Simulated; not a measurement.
# PbP, a composed functional: a self-consistent calculation at fixed positions

Program: an electronic-structure code (development build), plane waves with its own PAW datasets. The system is an isolated atom, molecule or cluster in a periodic box.

## Input

Lengths are in Å, energies in eV and positions fractional. Keys for the starting density, mixing and convergence are left out.

```yaml
crystal:
  lattice:
    - [12.853565, 0.0, 0.0]
    - [0.0, 12.853565, 0.0]
    - [0.0, 0.0, 12.853565]
  atoms:
    - { symbol: Pb, position: [0.5, 0.5, 0.414404982], spin: 0.5 }
    - { symbol: P, position: [0.5, 0.5, 0.585595018], spin: 0.5 }
kpoints:
  mp_grid: { grid: [1, 1, 1], shift: [0.0, 0.0, 0.0] }
magnetization:
  spin_polarized: true
scf:
  occupations: { method: gaussian, width: 0.0868 }
hamiltonian:
  pseudopotentials: { kind: paw }
  xc: { exchange: r2scan, correlation: pbe }
basis:
  ecutwfc: 500
```

## Result

- Free energy: -12674.0917 eV per cell, -6337.0458 eV per atom (its zero depends on the PAW datasets)
- Energy extrapolated to zero smearing: -12674.0917 eV per cell
- Valence electrons: 19
- k-points at the start of the run: 1 (the crystal's symmetry wasn't imposed)
- Spin: collinear
- Total spin moment of the cell: about 1.0 μB

Electrons near each atom are the smooth valence density's integral over a sphere (radii in Å: Pb 1.40, P 1.39). The spheres may overlap, only waves up to 11 Å⁻¹ are summed, and the values aren't ionic charges. The spin moments are the program's own, from other spheres that don't overlap.

| Atom | Electrons | Spin moment, μB |
|---|---|---|
| Pb 1 | 12.14 | 0.03 |
| P 2 | 4.39 | 0.30 |

Long-wave Fourier components of the smooth valence density, as its integral over the cell times exp(-iG·r), in electrons:

| h k l | d, Å | Re | Im |
|---|---|---|---|
| 0 0 1 | 12.854 | -15.6 | -4.22 |
| 0 1 0 | 12.854 | -18.2 | -0.06 |
| 1 0 0 | 12.854 | -18.1 | -0.02 |
| 0 1 1 | 9.089 | 14.9 | 4.15 |
| 0 1 -1 | 9.089 | 14.9 | -4.12 |
| 1 0 1 | 9.089 | 14.9 | 4.14 |
| 1 0 -1 | 9.089 | 14.9 | -4.13 |
| 1 1 0 | 9.089 | 17.4 | 0.07 |
| 1 -1 0 | 9.089 | 17.3 | -0.04 |
| 1 1 1 | 7.421 | -14.3 | -4.07 |
| 1 1 -1 | 7.421 | -14.3 | 4.04 |
| 1 -1 1 | 7.421 | -14.2 | -4.05 |
| 1 -1 -1 | 7.421 | -14.2 | 4.06 |
| 0 0 2 | 6.427 | 7.57 | 6.63 |

This state isn't known to be the ground state.
